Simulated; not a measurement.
# Cu2F2, r2SCAN: a self-consistent calculation at fixed positions

Program: an electronic-structure code (development build), plane waves with its own PAW datasets. The cell is a known structure type with other elements put in, at an estimated volume. It was generated, and needn't be a real material.

## Input

Lengths are in Å, energies in eV and positions fractional. Keys for the starting density, mixing and convergence are left out.

```yaml
crystal:
  lattice:
    - [2.43636585, 1.80180412, 0.0]
    - [2.43636585, -1.80180412, 0.0]
    - [0.83213332, 0.0, -5.27502095]
  atoms:
    - { symbol: Cu, position: [0.5, 0.0, 0.0] }
    - { symbol: Cu, position: [0.0, 0.5, 0.5] }
    - { symbol: F, position: [0.4521, 0.5479, 0.75] }
    - { symbol: F, position: [0.5479, 0.4521, 0.25] }
kpoints:
  mp_grid: { grid: [6, 6, 4], shift: [0.5, 0.5, 0.0] }
magnetization:
  spin_polarized: false
scf:
  occupations: { method: fermi_dirac }
  lower_state_search: "off"
hamiltonian:
  pseudopotentials: { kind: paw }
  xc: r2scan
basis:
  ecutwfc: 500
```

## Result

- Free energy: -14880.0344 eV per cell, -3720.0086 eV per atom (its zero depends on the PAW datasets)
- Energy extrapolated to zero smearing: -14880.0181 eV per cell
- Valence electrons: 52
- k-points at the start of the run: 45
- Spin: not polarised

Electrons near each atom are the smooth valence density's integral over a sphere (radii in Å: Cu 1.40, F 0.96). The spheres may overlap, only waves up to 11 Å⁻¹ are summed, and the values aren't ionic charges.

| Atom | Electrons |
|---|---|
| Cu 1 | 18.66 |
| Cu 2 | 18.66 |
| F 3 | 6.77 |
| F 4 | 6.77 |

Long-wave Fourier components of the smooth valence density, as its integral over the cell times exp(-iG·r), in electrons:

| h k l | d, Å | Re | Im |
|---|---|---|---|
| 0 1 0 | 2.885 | -10.1 | 0.00 |
| 1 0 0 | 2.885 | -10.1 | 0.00 |
| 0 0 2 | 2.638 | 17.4 | 0.00 |
| 0 1 1 | 2.637 | 24.5 | 0.00 |
| 1 0 1 | 2.637 | -24.5 | 0.00 |
| 0 1 -1 | 2.437 | 29.2 | 0.00 |
| 1 0 -1 | 2.437 | -29.2 | 0.00 |
| 1 1 0 | 2.407 | -16.7 | 0.00 |
| 0 1 2 | 2.044 | 7.80 | 0.00 |
| 1 0 2 | 2.044 | 7.80 | 0.00 |
| 1 1 2 | 1.934 | -30.2 | 0.00 |
| 0 1 -2 | 1.862 | 7.09 | 0.00 |
| 1 0 -2 | 1.862 | 7.09 | 0.00 |
| 1 -1 0 | 1.802 | -15.4 | 0.00 |

This state isn't known to be the ground state.
